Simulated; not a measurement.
# Ag4Nd2In2, r2SCAN: a self-consistent calculation at fixed positions

Program: an electronic-structure code (development build), plane waves with its own PAW datasets. The cell is a crystal's, with a point defect. It was generated, and needn't be a real material.

## Input

Lengths are in Å, energies in eV and positions fractional. Keys for the starting density, mixing and convergence are left out.

```yaml
crystal:
  lattice:
    - [-3.555587, -0.025582, 3.603209]
    - [3.502012, -0.023702, 3.549634]
    - [0.001879, 6.999105, -0.049284]
  atoms:
    - { symbol: Ag, position: [0.006385, 0.914399, 0.494395] }
    - { symbol: Nd, position: [0.502845, 0.481329, 0.030604] }
    - { symbol: Ag, position: [0.019729, 0.510487, 0.260458] }
    - { symbol: Ag, position: [0.506312, 0.068182, 0.766231] }
    - { symbol: Ag, position: [0.011754, 0.441849, 0.763681] }
    - { symbol: Nd, position: [0.586757, 0.992883, 0.281163] }
    - { symbol: In, position: [0.977921, 0.041878, 0.989479] }
    - { symbol: In, position: [0.519673, 0.545003, 0.500973] }
kpoints:
  mp_grid: { grid: [4, 4, 3], shift: [0.0, 0.0, 0.0] }
magnetization:
  spin_polarized: false
scf:
  occupations: { method: gaussian, width: 0.2998 }
  lower_state_search: standard
hamiltonian:
  pseudopotentials: { kind: paw }
  xc: r2scan
basis:
  ecutwfc: 500
```

## Result

- Free energy: -56324.0377 eV per cell, -7040.5047 eV per atom (its zero depends on the PAW datasets)
- Energy extrapolated to zero smearing: -56323.6022 eV per cell
- Valence electrons: 130
- k-points at the start of the run: 26
- Spin: not polarised

Electrons near each atom are the smooth valence density's integral over a sphere (radii in Å: Ag 1.40, Nd 1.40, In 1.40). The spheres may overlap, only waves up to 11 Å⁻¹ are summed, and the values aren't ionic charges.

| Atom | Electrons |
|---|---|
| Ag 1 | 18.15 |
| Nd 2 | 11.69 |
| Ag 3 | 18.17 |
| Ag 4 | 18.10 |
| Ag 5 | 18.09 |
| Nd 6 | 11.83 |
| In 7 | 11.59 |
| In 8 | 11.59 |

Long-wave Fourier components of the smooth valence density, as its integral over the cell times exp(-iG·r), in electrons:

| h k l | d, Å | Re | Im |
|---|---|---|---|
| 0 0 1 | 6.999 | -6.02 | 3.64 |
| 1 0 0 | 5.061 | 13.2 | 5.12 |
| 0 1 0 | 4.986 | -2.51 | -3.73 |
| 1 0 -1 | 4.121 | -7.97 | 5.81 |
| 1 0 1 | 4.082 | -1.62 | -5.61 |
| 0 1 -1 | 4.079 | -17.2 | -22.8 |
| 0 1 1 | 4.043 | 9.24 | -7.40 |
| 1 1 0 | 3.576 | -10.1 | 11.8 |
| 1 -1 0 | 3.529 | -10.2 | 1.85 |
| 0 0 2 | 3.499 | -10.3 | 9.15 |
| 1 1 -1 | 3.202 | -8.52 | 2.67 |
| 1 1 1 | 3.167 | -0.39 | -10.5 |
| 1 -1 -1 | 3.151 | -8.45 | 13.6 |
| 1 -1 1 | 3.150 | -1.88 | 0.76 |

This state isn't known to be the ground state.
